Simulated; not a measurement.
# V2O2Cl2, a composed functional: a self-consistent calculation at fixed positions

Program: an electronic-structure code (development build), plane waves with its own PAW datasets. The cell is a known structure type with other elements put in, then strained and with its atoms displaced. It was generated, and needn't be a real material.

## Input

Lengths are in Å, energies in eV and positions fractional. Keys for the starting density, mixing and convergence are left out.

```yaml
crystal:
  lattice:
    - [3.711855, -0.014787, -0.012926]
    - [-0.01324, 3.307484, -0.028292]
    - [-0.028849, -0.070521, 8.431677]
  atoms:
    - { symbol: V, position: [0.26912, 0.256729, 0.132386] }
    - { symbol: V, position: [0.70403, 0.740282, 0.886465] }
    - { symbol: O, position: [0.29384, 0.691031, 0.956038] }
    - { symbol: O, position: [0.74454, 0.311769, 0.065931] }
    - { symbol: Cl, position: [0.27516, 0.804965, 0.356291] }
    - { symbol: Cl, position: [0.764214, 0.266291, 0.685566] }
kpoints:
  mp_grid: { grid: [5, 5, 2], shift: [0.0, 0.5, 0.0] }
magnetization:
  spin_polarized: false
scf:
  occupations: { method: fermi_dirac }
  lower_state_search: "off"
hamiltonian:
  pseudopotentials: { kind: paw }
  xc: { exchange: { slater: 0.79, b88: 0.21 }, correlation: pbe }
basis:
  ecutwfc: 420
```

## Result

- Free energy: -8889.9499 eV per cell, -1481.6583 eV per atom (its zero depends on the PAW datasets)
- Energy extrapolated to zero smearing: -8889.8193 eV per cell
- Valence electrons: 52
- k-points at the start of the run: 26
- Spin: not polarised

Electrons near each atom are the smooth valence density's integral over a sphere (radii in Å: V 1.40, O 0.95, Cl 1.28). The spheres may overlap, only waves up to 11 Å⁻¹ are summed, and the values aren't ionic charges.

| Atom | Electrons |
|---|---|
| V 1 | 12.45 |
| V 2 | 13.12 |
| O 3 | 5.77 |
| O 4 | 5.65 |
| Cl 5 | 6.12 |
| Cl 6 | 6.19 |

Long-wave Fourier components of the smooth valence density, as its integral over the cell times exp(-iG·r), in electrons:

| h k l | d, Å | Re | Im |
|---|---|---|---|
| 0 0 1 | 8.431 | 21.6 | -0.95 |
| 0 0 2 | 4.215 | 3.80 | 0.10 |
| 1 0 0 | 3.712 | -5.66 | -0.05 |
| 1 0 -1 | 3.406 | 12.0 | 1.72 |
| 1 0 1 | 3.388 | -19.6 | 1.01 |
| 0 1 0 | 3.307 | -3.49 | -0.18 |
| 0 1 -1 | 3.097 | 4.09 | 1.37 |
| 0 1 1 | 3.061 | -12.8 | -0.93 |
| 0 0 3 | 2.810 | -0.50 | -1.45 |
| 1 0 -2 | 2.795 | 3.49 | 2.25 |
| 1 0 2 | 2.776 | -6.22 | -2.63 |
| 0 1 -2 | 2.624 | 21.6 | 2.38 |
| 0 1 2 | 2.581 | -25.8 | 4.91 |
| 1 -1 0 | 2.479 | 2.65 | 1.29 |

This state isn't known to be the ground state.
